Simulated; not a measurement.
# RbHgN3O6, PBE: a self-consistent calculation at fixed positions

Program: an electronic-structure code (development build), plane waves with its own PAW datasets. The cell is strained, with displaced atoms. It was generated, and needn't be a real material.

## Input

Lengths are in Å, energies in eV and positions fractional. Keys for the starting density, mixing and convergence are left out.

```yaml
crystal:
  lattice:
    - [5.493466, 0.035556, 0.098813]
    - [0.035556, 5.441269, 0.088291]
    - [0.098813, 0.088291, 5.496417]
  atoms:
    - { symbol: Rb, position: [0.005034, 0.005689, 0.994295] }
    - { symbol: Hg, position: [0.501443, 0.496387, 0.500249] }
    - { symbol: "N", position: [0.998246, 0.508857, 0.49218] }
    - { symbol: "N", position: [0.500854, 0.001579, 0.494497] }
    - { symbol: "N", position: [0.495919, 0.504169, 0.002906] }
    - { symbol: O, position: [0.004226, 0.252194, 0.501755] }
    - { symbol: O, position: [0.000275, 0.757526, 0.501387] }
    - { symbol: O, position: [0.497168, 0.997144, 0.23603] }
    - { symbol: O, position: [0.499936, 0.997671, 0.757183] }
    - { symbol: O, position: [0.23012, 0.506576, 0.992781] }
    - { symbol: O, position: [0.759509, 0.49633, 0.994909] }
kpoints:
  mp_grid: { grid: [4, 4, 4], shift: [0.5, 0.5, 0.0] }
magnetization:
  spin_polarized: false
scf:
  occupations: { method: fermi_dirac }
  lower_state_search: "off"
hamiltonian:
  pseudopotentials: { kind: paw }
  xc: pbe
basis:
  ecutwfc: 420
```

## Result

- Free energy: -21614.1509 eV per cell, -1964.9228 eV per atom (its zero depends on the PAW datasets)
- Energy extrapolated to zero smearing: -21613.8945 eV per cell
- Valence electrons: 80
- k-points at the start of the run: 32
- Spin: not polarised

Electrons near each atom are the smooth valence density's integral over a sphere (radii in Å: Rb 1.40, Hg 1.40, N 1.02, O 0.95). The spheres may overlap, only waves up to 11 Å⁻¹ are summed, and the values aren't ionic charges.

| Atom | Electrons |
|---|---|
| Rb 1 | 7.46 |
| Hg 2 | 18.47 |
| N 3 | 5.16 |
| N 4 | 4.93 |
| N 5 | 4.85 |
| O 6 | 5.55 |
| O 7 | 5.61 |
| O 8 | 5.52 |
| O 9 | 5.49 |
| O 10 | 5.48 |
| O 11 | 5.49 |

Long-wave Fourier components of the smooth valence density, as its integral over the cell times exp(-iG·r), in electrons:

| h k l | d, Å | Re | Im |
|---|---|---|---|
| 0 0 1 | 5.492 | -13.7 | 0.36 |
| 1 0 0 | 5.490 | -13.6 | -0.32 |
| 0 1 0 | 5.439 | -14.3 | -0.07 |
| 1 0 1 | 3.954 | 7.24 | -0.01 |
| 0 1 1 | 3.928 | 7.38 | 0.20 |
| 1 1 0 | 3.888 | 6.29 | -0.23 |
| 1 -1 0 | 3.841 | 5.83 | -0.48 |
| 1 0 -1 | 3.815 | 7.04 | -0.63 |
| 0 1 -1 | 3.804 | 7.09 | 0.22 |
| 1 1 1 | 3.248 | -0.24 | -0.37 |
| 1 -1 1 | 3.151 | -1.12 | 1.13 |
| 1 -1 -1 | 3.144 | -0.84 | 0.48 |
| 1 1 -1 | 3.103 | -0.10 | -1.04 |
| 0 0 2 | 2.746 | 31.6 | 0.71 |

This state isn't known to be the ground state.
